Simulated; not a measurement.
# Y2As2, a composed functional: a self-consistent calculation at fixed positions

Program: an electronic-structure code (development build), plane waves with its own PAW datasets. The cell is strained, with displaced atoms. It was generated, and needn't be a real material.

## Input

Lengths are in Å, energies in eV and positions fractional. Keys for the starting density, mixing and convergence are left out.

```yaml
crystal:
  lattice:
    - [-2.843686, 5.678918, 2.932576]
    - [2.83673, 0.037203, 2.851216]
    - [2.918004, 2.898654, -0.044071]
  atoms:
    - { symbol: "Y", position: [0.252703, 0.724739, 0.511987] }
    - { symbol: "Y", position: [0.761728, 0.235151, 0.492025] }
    - { symbol: As, position: [0.000942, 0.000742, 0.99429] }
    - { symbol: As, position: [0.488238, 0.487972, 0.027981] }
kpoints:
  mp_grid: { grid: [2, 3, 3], shift: [0, 0, 0] }
magnetization:
  spin_polarized: false
scf:
  occupations: { method: gaussian, width: 0.1271 }
hamiltonian:
  pseudopotentials: { kind: paw }
  xc:
    exchange: pbe
    correlation: pbe
    exx: [{ coeff: 0.171, omega: 0.539 }, { coeff: 0.088 }]
basis:
  ecutwfc: 420
```

## Result

The hybrid ran on the mesh above. Its free energy and density were then corrected to a 3×5×5 mesh, by adding the change that a PBE run showed between the two meshes.

- Free energy: -17420.7347 eV per cell, -4355.1837 eV per atom (its zero depends on the PAW datasets)
- Valence electrons: 52
- k-points at the start of the run: 10
- Spin: not polarised

Electrons near each atom are the smooth valence density's integral over a sphere (radii in Å: Y 1.40, As 1.40). The spheres may overlap, only waves up to 11 Å⁻¹ are summed, and the values aren't ionic charges.

| Atom | Electrons |
|---|---|
| Y 1 | 8.89 |
| Y 2 | 8.84 |
| As 3 | 14.33 |
| As 4 | 14.29 |

Long-wave Fourier components of the smooth valence density, as its integral over the cell times exp(-iG·r), in electrons:

| h k l | d, Å | Re | Im |
|---|---|---|---|
| 1 0 0 | 6.645 | 0.54 | -1.13 |
| 1 0 1 | 3.489 | 0.48 | 1.47 |
| 0 1 1 | 3.468 | -0.30 | 1.41 |
| 0 1 0 | 3.448 | -0.36 | -0.93 |
| 0 0 1 | 3.386 | 9.88 | -1.38 |
| 2 0 0 | 3.323 | 9.96 | 2.54 |
| 1 1 1 | 3.318 | 10.0 | -0.81 |
| 1 -1 0 | 3.261 | 10.1 | 1.94 |
| 1 1 0 | 2.893 | 29.6 | 2.17 |
| 1 -1 -1 | 2.877 | 29.3 | -0.19 |
| 2 0 1 | 2.859 | 29.4 | -1.04 |
| 1 0 -1 | 2.696 | -0.55 | -2.67 |
| 2 1 1 | 2.637 | -0.22 | -0.25 |
| 2 -1 0 | 2.589 | -0.17 | -0.66 |

This state isn't known to be the ground state.
